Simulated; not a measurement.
# SbCl6Rb2, r2SCAN: a self-consistent calculation at fixed positions

Program: an electronic-structure code (development build), plane waves with its own PAW datasets. The cell matches entry 1518096 of the Crystallography Open Database, at 0.995 times its volume per atom.

## Input

Lengths are in Å, energies in eV and positions fractional. Keys for the starting density, mixing and convergence are left out.

```yaml
crystal:
  lattice:
    - [0.0, 5.060668, 5.060668]
    - [5.060668, 0.0, 5.060668]
    - [5.060668, 5.060668, 0.0]
  atoms:
    - { symbol: Sb, position: [0.0, 0.0, 0.0] }
    - { symbol: Cl, position: [0.7603, 0.2397, 0.2397] }
    - { symbol: Cl, position: [0.2397, 0.7603, 0.2397] }
    - { symbol: Cl, position: [0.2397, 0.7603, 0.7603] }
    - { symbol: Cl, position: [0.7603, 0.2397, 0.7603] }
    - { symbol: Cl, position: [0.2397, 0.2397, 0.7603] }
    - { symbol: Cl, position: [0.7603, 0.7603, 0.2397] }
    - { symbol: Rb, position: [0.25, 0.25, 0.25] }
    - { symbol: Rb, position: [0.75, 0.75, 0.75] }
kpoints:
  mp_grid: { grid: [3, 3, 3], shift: [0.0, 0.0, 0.0] }
magnetization:
  spin_polarized: false
scf:
  occupations: { method: fermi_dirac }
  lower_state_search: "off"
hamiltonian:
  pseudopotentials: { kind: paw }
  xc: r2scan
basis:
  ecutwfc: 500
```

## Result

- Free energy: -19570.1670 eV per cell, -2174.4630 eV per atom (its zero depends on the PAW datasets)
- Energy extrapolated to zero smearing: -19570.1222 eV per cell
- Valence electrons: 75
- k-points at the start of the run: 4
- Spin: not polarised

Electrons near each atom are the smooth valence density's integral over a sphere (radii in Å: Sb 1.40, Cl 1.28, Rb 1.40). The spheres may overlap, only waves up to 11 Å⁻¹ are summed, and the values aren't ionic charges.

| Atom | Electrons |
|---|---|
| Sb 1 | 13.18 |
| Cl 2 | 6.26 |
| Cl 3 | 6.26 |
| Cl 4 | 6.26 |
| Cl 5 | 6.26 |
| Cl 6 | 6.26 |
| Cl 7 | 6.26 |
| Rb 8 | 7.44 |
| Rb 9 | 7.44 |

Long-wave Fourier components of the smooth valence density, as the integral over the cell of the density times exp(-iG·r), in electrons:

| h k l | d, Å | Re | Im |
|---|---|---|---|
| 0 0 1 | 5.844 | 14.7 | 0.00 |
| 0 1 0 | 5.844 | 14.7 | 0.00 |
| 1 0 0 | 5.844 | 14.7 | 0.00 |
| 1 1 1 | 5.844 | 14.7 | 0.00 |
| 0 1 1 | 5.061 | 10.0 | 0.00 |
| 1 0 1 | 5.061 | 10.0 | 0.00 |
| 1 1 0 | 5.061 | 10.0 | 0.00 |
| 0 1 -1 | 3.578 | 11.4 | 0.00 |
| 1 0 -1 | 3.578 | 11.4 | 0.00 |
| 1 1 2 | 3.578 | 11.4 | 0.00 |
| 1 2 1 | 3.578 | 11.4 | 0.00 |
| 1 -1 0 | 3.578 | 11.4 | 0.00 |
| 2 1 1 | 3.578 | 11.4 | 0.00 |
| 0 1 2 | 3.052 | 8.38 | 0.00 |

This state isn't known to be the ground state.
